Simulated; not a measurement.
# SbNCa3, PBE with spin-orbit coupling: a self-consistent calculation at fixed positions

Program: an electronic-structure code (development build), plane waves with its own PAW datasets. The cell matches entry 1527234 of the Crystallography Open Database, at 1.039 times its volume per atom.

## Input

Lengths are in Å, energies in eV and positions fractional. Keys for the starting density, mixing and convergence are left out.

```yaml
crystal:
  lattice:
    - [4.916107, 0.0, 0.0]
    - [0.0, 4.916107, 0.0]
    - [0.0, 0.0, 4.916107]
  atoms:
    - { symbol: Sb, position: [0.5, 0.5, 0.5] }
    - { symbol: "N", position: [0.0, 0.0, 0.0] }
    - { symbol: Ca, position: [0.0, 0.5, 0.5] }
    - { symbol: Ca, position: [0.5, 0.0, 0.5] }
    - { symbol: Ca, position: [0.5, 0.5, 0.0] }
kpoints:
  mp_grid: { grid: [4, 4, 4], shift: [0.0, 0.0, 0.0] }
magnetization:
  noncollinear: true
  spin_orbit: true
scf:
  occupations: { method: fermi_dirac }
hamiltonian:
  pseudopotentials: { kind: paw_fr }
  xc: pbe
basis:
  ecutwfc: 420
```

## Result

- Free energy: -12314.0668 eV per cell, -2462.8134 eV per atom (its zero depends on the PAW datasets)
- Energy extrapolated to zero smearing: -12314.0601 eV per cell
- Valence electrons: 50
- k-points at the start of the run: 10
- Spin: spinor wavefunctions, with every site's spin moment under 0.01 μB

Electrons near each atom are the smooth valence density's integral over a sphere (radii in Å: Sb 1.40, N 1.02, Ca 1.40). The spheres may overlap, only waves up to 11 Å⁻¹ are summed, and the values aren't ionic charges.

| Atom | Electrons |
|---|---|
| Sb 1 | 14.17 |
| N 2 | 4.27 |
| Ca 3 | 8.87 |
| Ca 4 | 8.87 |
| Ca 5 | 8.87 |

Long-wave Fourier components of the smooth valence density, as its integral over the cell times exp(-iG·r), in electrons:

| h k l | d, Å | Re | Im |
|---|---|---|---|
| 0 0 1 | 4.916 | -15.4 | 0.00 |
| 0 1 0 | 4.916 | -15.4 | 0.00 |
| 1 0 0 | 4.916 | -15.4 | 0.00 |
| 0 1 1 | 3.476 | 7.80 | 0.00 |
| 0 1 -1 | 3.476 | 7.80 | 0.00 |
| 1 0 1 | 3.476 | 7.80 | 0.00 |
| 1 0 -1 | 3.476 | 7.80 | 0.00 |
| 1 1 0 | 3.476 | 7.80 | 0.00 |
| 1 -1 0 | 3.476 | 7.80 | 0.00 |
| 1 1 1 | 2.838 | 10.8 | 0.00 |
| 1 1 -1 | 2.838 | 10.8 | 0.00 |
| 1 -1 1 | 2.838 | 10.8 | 0.00 |
| 1 -1 -1 | 2.838 | 10.8 | 0.00 |
| 0 0 2 | 2.458 | 24.0 | 0.00 |

This state isn't known to be the ground state.
